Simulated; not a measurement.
# Ca3NP, r2SCAN: a self-consistent calculation at fixed positions

Program: an electronic-structure code (development build), plane waves with its own PAW datasets. The cell is strained, with displaced atoms. It was generated, and needn't be a real material.

## Input

Lengths are in Å, energies in eV and positions fractional. Keys for the starting density, mixing and convergence are left out.

```yaml
crystal:
  lattice:
    - [4.78656, -0.136705, -0.099878]
    - [-0.136705, 4.720718, -0.059144]
    - [-0.099878, -0.059144, 4.66887]
  atoms:
    - { symbol: Ca, position: [0.997527, 0.503316, 0.493193] }
    - { symbol: Ca, position: [0.479434, 0.992174, 0.505947] }
    - { symbol: Ca, position: [0.485346, 0.499636, 0.00481] }
    - { symbol: "N", position: [0.490646, 0.498644, 0.505028] }
    - { symbol: P, position: [0.001527, 0.998711, 0.007093] }
kpoints:
  mp_grid: { grid: [4, 4, 4], shift: [0.0, 0.0, 0.5] }
magnetization:
  spin_polarized: false
scf:
  occupations: { method: fermi_dirac, width: 0.0103 }
  lower_state_search: "off"
hamiltonian:
  pseudopotentials: { kind: paw }
  xc: r2scan
basis:
  ecutwfc: 500
```

## Result

- Free energy: -6614.9500 eV per cell, -1322.9900 eV per atom (its zero depends on the PAW datasets)
- Energy extrapolated to zero smearing: -6614.9500 eV per cell
- Valence electrons: 40
- k-points at the start of the run: 32
- Spin: not polarised

Electrons near each atom are the smooth valence density's integral over a sphere (radii in Å: Ca 1.40, N 1.02, P 1.39). The spheres may overlap, only waves up to 11 Å⁻¹ are summed, and the values aren't ionic charges.

| Atom | Electrons |
|---|---|
| Ca 1 | 8.54 |
| Ca 2 | 8.56 |
| Ca 3 | 8.58 |
| N 4 | 4.88 |
| P 5 | 4.33 |

Long-wave Fourier components of the smooth valence density, as its integral over the cell times exp(-iG·r), in electrons:

| h k l | d, Å | Re | Im |
|---|---|---|---|
| 1 0 0 | 4.777 | -8.54 | -1.87 |
| 0 1 0 | 4.714 | -8.63 | 0.50 |
| 0 0 1 | 4.665 | -8.61 | -0.28 |
| 1 -1 0 | 3.458 | 0.32 | -0.01 |
| 1 0 -1 | 3.412 | 0.21 | 0.89 |
| 0 1 -1 | 3.361 | 0.20 | -0.83 |
| 0 1 1 | 3.272 | 0.09 | 0.06 |
| 1 0 1 | 3.267 | 0.08 | -0.19 |
| 1 1 0 | 3.262 | 0.14 | -0.21 |
| 1 -1 -1 | 2.793 | 13.9 | 0.98 |
| 1 -1 1 | 2.762 | 13.8 | 0.80 |
| 1 1 -1 | 2.736 | 13.5 | 1.24 |
| 1 1 1 | 2.614 | 12.9 | 1.04 |
| 2 0 0 | 2.389 | 16.9 | 2.46 |

This state isn't known to be the ground state.
